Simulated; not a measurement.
# Sn2LiRu, PBE with spin-orbit coupling: a self-consistent calculation at fixed positions

Program: an electronic-structure code (development build), plane waves with its own PAW datasets. The cell is a known structure type with other elements put in, then strained and with its atoms displaced. It was generated, and needn't be a real material.

## Input

Lengths are in Å, energies in eV and positions fractional. Keys for the starting density, mixing and convergence are left out.

```yaml
crystal:
  lattice:
    - [0.054072, 3.24292, 3.268943]
    - [3.314137, 0.025278, 3.297737]
    - [3.325417, 3.282994, 0.013998]
  atoms:
    - { symbol: Sn, position: [0.246262, 0.253579, 0.276916] }
    - { symbol: Sn, position: [0.723267, 0.753589, 0.755342] }
    - { symbol: Li, position: [0.999773, 0.96948, 0.008372] }
    - { symbol: Ru, position: [0.483584, 0.514327, 0.489794], spin: 2, spin_axis: [0.71163, 0.70255, 0.003] }
kpoints:
  mp_grid: { grid: [5, 5, 5], shift: [0.5, 0.5, 0.0] }
magnetization:
  noncollinear: true
  spin_orbit: true
scf:
  occupations: { method: fermi_dirac, width: 0.0511 }
hamiltonian:
  pseudopotentials: { kind: paw_fr }
  xc: pbe
basis:
  ecutwfc: 420
```

## Result

- Free energy: -18138.2445 eV per cell, -4534.5611 eV per atom (its zero depends on the PAW datasets)
- Energy extrapolated to zero smearing: -18138.2359 eV per cell
- Valence electrons: 47
- k-points at the start of the run: 125
- Spin: spinor wavefunctions, with every site's spin moment under 0.01 μB

Electrons near each atom are the smooth valence density's integral over a sphere (radii in Å: Sn 1.40, Li 1.40, Ru 1.40). The spheres may overlap, only waves up to 11 Å⁻¹ are summed, and the values aren't ionic charges.

| Atom | Electrons |
|---|---|
| Sn 1 | 12.35 |
| Sn 2 | 12.34 |
| Li 3 | 2.89 |
| Ru 4 | 15.16 |

Long-wave Fourier components of the smooth valence density, as its integral over the cell times exp(-iG·r), in electrons:

| h k l | d, Å | Re | Im |
|---|---|---|---|
| 1 1 1 | 3.815 | -6.85 | -0.69 |
| 0 0 1 | 3.794 | -10.8 | -0.75 |
| 0 1 0 | 3.776 | -9.50 | 1.47 |
| 1 0 0 | 3.732 | -10.7 | -1.33 |
| 0 1 1 | 3.292 | -4.97 | 2.19 |
| 1 1 0 | 3.276 | -5.06 | -0.76 |
| 1 0 1 | 3.250 | -5.06 | 1.73 |
| 1 2 1 | 2.337 | 21.3 | -0.19 |
| 1 1 2 | 2.336 | 21.0 | -0.43 |
| 0 1 -1 | 2.313 | 21.0 | 0.27 |
| 1 0 -1 | 2.307 | 20.9 | 2.80 |
| 2 1 1 | 2.302 | 20.7 | 2.32 |
| 1 -1 0 | 2.290 | 20.7 | 2.50 |
| 1 2 2 | 1.999 | -6.41 | 0.44 |

This state isn't known to be the ground state.
